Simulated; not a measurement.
# Se4SnCdCu2, ωPBEh: a self-consistent calculation at fixed positions

Program: an electronic-structure code (development build), plane waves with its own PAW datasets. The cell is strained, with displaced atoms. It was generated, and needn't be a real material.

## Input

Lengths are in Å, energies in eV and positions fractional. Keys for the starting density, mixing and convergence are left out.

```yaml
crystal:
  lattice:
    - [0.157095, 5.736239, -0.114701]
    - [5.686846, 0.157095, 0.155045]
    - [2.770427, 3.058777, -5.513669]
  atoms:
    - { symbol: Se, position: [0.416638, 0.411106, 0.713641] }
    - { symbol: Se, position: [0.631892, 0.121513, 0.265849] }
    - { symbol: Se, position: [0.860981, 0.861726, 0.734216] }
    - { symbol: Se, position: [0.108755, 0.585562, 0.275467] }
    - { symbol: Sn, position: [0.507748, 0.483191, 0.013112] }
    - { symbol: Cd, position: [0.974294, 0.98502, 0.026746] }
    - { symbol: Cu, position: [0.776283, 0.275585, 0.496099] }
    - { symbol: Cu, position: [0.25568, 0.78039, 0.493844] }
kpoints:
  mp_grid: { grid: [2, 2, 2], shift: [0, 0, 0] }
magnetization:
  spin_polarized: false
scf:
  occupations: { method: fermi_dirac }
hamiltonian:
  pseudopotentials: { kind: paw }
  xc: wpbeh
basis:
  ecutwfc: 420
```

## Result

The hybrid ran on the mesh above. Its free energy and density were then corrected to a 4×4×3 mesh, by adding the change that a PBE run showed between the two meshes.

- Free energy: -49412.3353 eV per cell, -6176.5419 eV per atom (its zero depends on the PAW datasets)
- Valence electrons: 136
- k-points at the start of the run: 8
- Spin: not polarised

Electrons near each atom are the smooth valence density's integral over a sphere (radii in Å: Se 1.40, Sn 1.40, Cd 1.40, Cu 1.40). The spheres may overlap, only waves up to 11 Å⁻¹ are summed, and the values aren't ionic charges.

| Atom | Electrons |
|---|---|
| Se 1 | 15.22 |
| Se 2 | 15.44 |
| Se 3 | 15.28 |
| Se 4 | 15.43 |
| Sn 5 | 12.50 |
| Cd 6 | 18.95 |
| Cu 7 | 19.04 |
| Cu 8 | 18.69 |

Long-wave Fourier components of the smooth valence density, as its integral over the cell times exp(-iG·r), in electrons:

| h k l | d, Å | Re | Im |
|---|---|---|---|
| 0 0 1 | 5.524 | -14.4 | -5.04 |
| 1 0 1 | 5.174 | 2.35 | -1.73 |
| 0 1 0 | 5.167 | 1.73 | 1.11 |
| 1 0 0 | 4.998 | 6.23 | 8.11 |
| 0 1 1 | 4.935 | 2.44 | -1.79 |
| 1 1 1 | 4.149 | -5.37 | 9.83 |
| 1 -1 0 | 3.921 | -6.87 | -0.59 |
| 1 1 0 | 3.334 | 51.7 | 40.1 |
| 1 -1 1 | 3.305 | 54.9 | 45.2 |
| 1 1 2 | 3.301 | 54.2 | -53.7 |
| 0 1 -1 | 3.172 | 11.5 | 3.13 |
| 1 0 2 | 3.159 | 8.52 | -1.40 |
| 1 -1 -1 | 3.099 | 47.8 | -40.1 |
| 1 0 -1 | 3.039 | 5.68 | 8.39 |

This state isn't known to be the ground state.
